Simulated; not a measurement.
# BAgSc3, r2SCAN: a self-consistent calculation at fixed positions

Program: an electronic-structure code (development build), plane waves with its own PAW datasets. The cell is a known structure type with other elements put in, at an estimated volume. It was generated, and needn't be a real material.

## Input

Lengths are in Å, energies in eV and positions fractional. Keys for the starting density, mixing and convergence are left out.

```yaml
crystal:
  lattice:
    - [4.471741, 0.0, 0.0]
    - [0.0, 4.471741, 0.0]
    - [0.0, 0.0, 4.471741]
  atoms:
    - { symbol: B, position: [0.5, 0.5, 0.5] }
    - { symbol: Ag, position: [0.0, 0.0, 0.0] }
    - { symbol: Sc, position: [0.0, 0.5, 0.5] }
    - { symbol: Sc, position: [0.5, 0.0, 0.5] }
    - { symbol: Sc, position: [0.5, 0.5, 0.0] }
kpoints:
  mp_grid: { grid: [4, 4, 4], shift: [0.5, 0.5, 0.5] }
magnetization:
  spin_polarized: false
scf:
  occupations: { method: gaussian, width: 0.0231 }
  lower_state_search: "off"
hamiltonian:
  pseudopotentials: { kind: paw }
  xc: r2scan
basis:
  ecutwfc: 500
```

## Result

- Free energy: -14182.7913 eV per cell, -2836.5583 eV per atom (its zero depends on the PAW datasets)
- Energy extrapolated to zero smearing: -14182.7913 eV per cell
- Valence electrons: 55
- k-points at the start of the run: 4
- Spin: not polarised

Electrons near each atom are the smooth valence density's integral over a sphere (radii in Å: B 1.15, Ag 1.40, Sc 1.40). The spheres may overlap, only waves up to 11 Å⁻¹ are summed, and the values aren't ionic charges.

| Atom | Electrons |
|---|---|
| B 1 | 3.21 |
| Ag 2 | 18.11 |
| Sc 3 | 9.69 |
| Sc 4 | 9.69 |
| Sc 5 | 9.69 |

Long-wave Fourier components of the smooth valence density, as its integral over the cell times exp(-iG·r), in electrons:

| h k l | d, Å | Re | Im |
|---|---|---|---|
| 0 0 1 | 4.472 | 5.05 | 0.00 |
| 0 1 0 | 4.472 | 5.05 | 0.00 |
| 1 0 0 | 4.472 | 5.05 | 0.00 |
| 0 1 1 | 3.162 | 8.30 | 0.00 |
| 0 1 -1 | 3.162 | 8.30 | 0.00 |
| 1 0 1 | 3.162 | 8.30 | 0.00 |
| 1 0 -1 | 3.162 | 8.30 | 0.00 |
| 1 1 0 | 3.162 | 8.30 | 0.00 |
| 1 -1 0 | 3.162 | 8.30 | 0.00 |
| 1 1 1 | 2.582 | 26.3 | 0.00 |
| 1 1 -1 | 2.582 | 26.3 | 0.00 |
| 1 -1 1 | 2.582 | 26.3 | 0.00 |
| 1 -1 -1 | 2.582 | 26.3 | 0.00 |
| 0 0 2 | 2.236 | 24.5 | 0.00 |

This state isn't known to be the ground state.
